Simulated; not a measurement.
# Ag2Y4Ga2S8, a composed functional: a self-consistent calculation at fixed positions

Program: an electronic-structure code (development build), plane waves with its own PAW datasets. The cell is a known structure type with other elements put in, at an estimated volume, with no exact symmetry. It was generated, and needn't be a real material.

## Input

Lengths are in Å, energies in eV and positions fractional. Keys for the starting density, mixing and convergence are left out.

```yaml
crystal:
  lattice:
    - [8.42982644, -0.08785704, -0.24162133]
    - [-0.07490323, 7.14876953, 0.08071118]
    - [-0.19596251, 0.0767803, 6.85327019]
  atoms:
    - { symbol: Ag, position: [0.970311, 0.358108, 0.461658] }
    - { symbol: Ag, position: [0.504552, 0.64236, 0.015168] }
    - { symbol: "Y", position: [0.24267, 0.805574, 0.536246] }
    - { symbol: "Y", position: [0.233867, 0.184683, 0.981107] }
    - { symbol: "Y", position: [0.78255, 0.815994, 0.518003] }
    - { symbol: "Y", position: [0.760182, 0.170687, 0.056235] }
    - { symbol: Ga, position: [0.513915, 0.315057, 0.500544] }
    - { symbol: Ga, position: [0.987138, 0.647238, 0.987764] }
    - { symbol: S, position: [0.251619, 0.169475, 0.411327] }
    - { symbol: S, position: [0.178352, 0.834326, 0.900118] }
    - { symbol: S, position: [0.734107, 0.212922, 0.374171] }
    - { symbol: S, position: [0.772654, 0.825385, 0.912736] }
    - { symbol: S, position: [0.032147, 0.674453, 0.347552] }
    - { symbol: S, position: [0.483696, 0.337161, 0.86135] }
    - { symbol: S, position: [0.502514, 0.655229, 0.371306] }
    - { symbol: S, position: [0.971948, 0.342024, 0.940689] }
kpoints:
  mp_grid: { grid: [2, 3, 3], shift: [0.5, 0.5, 0.5] }
magnetization:
  spin_polarized: false
scf:
  occupations: { method: fermi_dirac }
  lower_state_search: "off"
hamiltonian:
  pseudopotentials: { kind: paw }
  xc: { exchange: { rpbe: 0.18, rpw86: 0.82 }, correlation: lda }
basis:
  ecutwfc: 420
```

## Result

- Free energy: -46218.4477 eV per cell, -2888.6530 eV per atom (its zero depends on the PAW datasets)
- Energy extrapolated to zero smearing: -46218.3578 eV per cell
- Valence electrons: 156
- k-points at the start of the run: 9
- Spin: not polarised

Electrons near each atom are the smooth valence density's integral over a sphere (radii in Å: Ag 1.40, Y 1.40, Ga 1.40, S 1.32). The spheres may overlap, only waves up to 11 Å⁻¹ are summed, and the values aren't ionic charges.

| Atom | Electrons |
|---|---|
| Ag 1 | 18.14 |
| Ag 2 | 18.04 |
| Y 3 | 9.04 |
| Y 4 | 8.96 |
| Y 5 | 8.82 |
| Y 6 | 9.31 |
| Ga 7 | 12.09 |
| Ga 8 | 12.47 |
| S 9 | 5.36 |
| S 10 | 5.58 |
| S 11 | 5.80 |
| S 12 | 5.50 |
| S 13 | 5.65 |
| S 14 | 5.50 |
| S 15 | 5.44 |
| S 16 | 5.72 |

Long-wave Fourier components of the smooth valence density, as its integral over the cell times exp(-iG·r), in electrons:

| h k l | d, Å | Re | Im |
|---|---|---|---|
| 1 0 0 | 8.418 | 6.04 | 5.52 |
| 0 1 0 | 7.146 | -21.0 | -1.24 |
| 0 0 1 | 6.844 | 2.28 | -6.75 |
| 1 -1 0 | 5.502 | -2.35 | -0.84 |
| 1 0 -1 | 5.465 | -11.6 | 1.03 |
| 1 1 0 | 5.395 | 4.39 | -5.44 |
| 1 0 1 | 5.168 | -0.23 | -2.25 |
| 0 1 1 | 4.997 | -7.16 | 21.9 |
| 0 1 -1 | 4.890 | 4.32 | 13.4 |
| 1 -1 -1 | 4.405 | 4.79 | -0.89 |
| 1 1 -1 | 4.279 | 8.30 | 0.19 |
| 2 0 0 | 4.209 | 23.6 | 3.91 |
| 1 1 1 | 4.196 | -2.54 | -3.65 |
| 1 -1 1 | 4.180 | 20.9 | 12.3 |

This state isn't known to be the ground state.
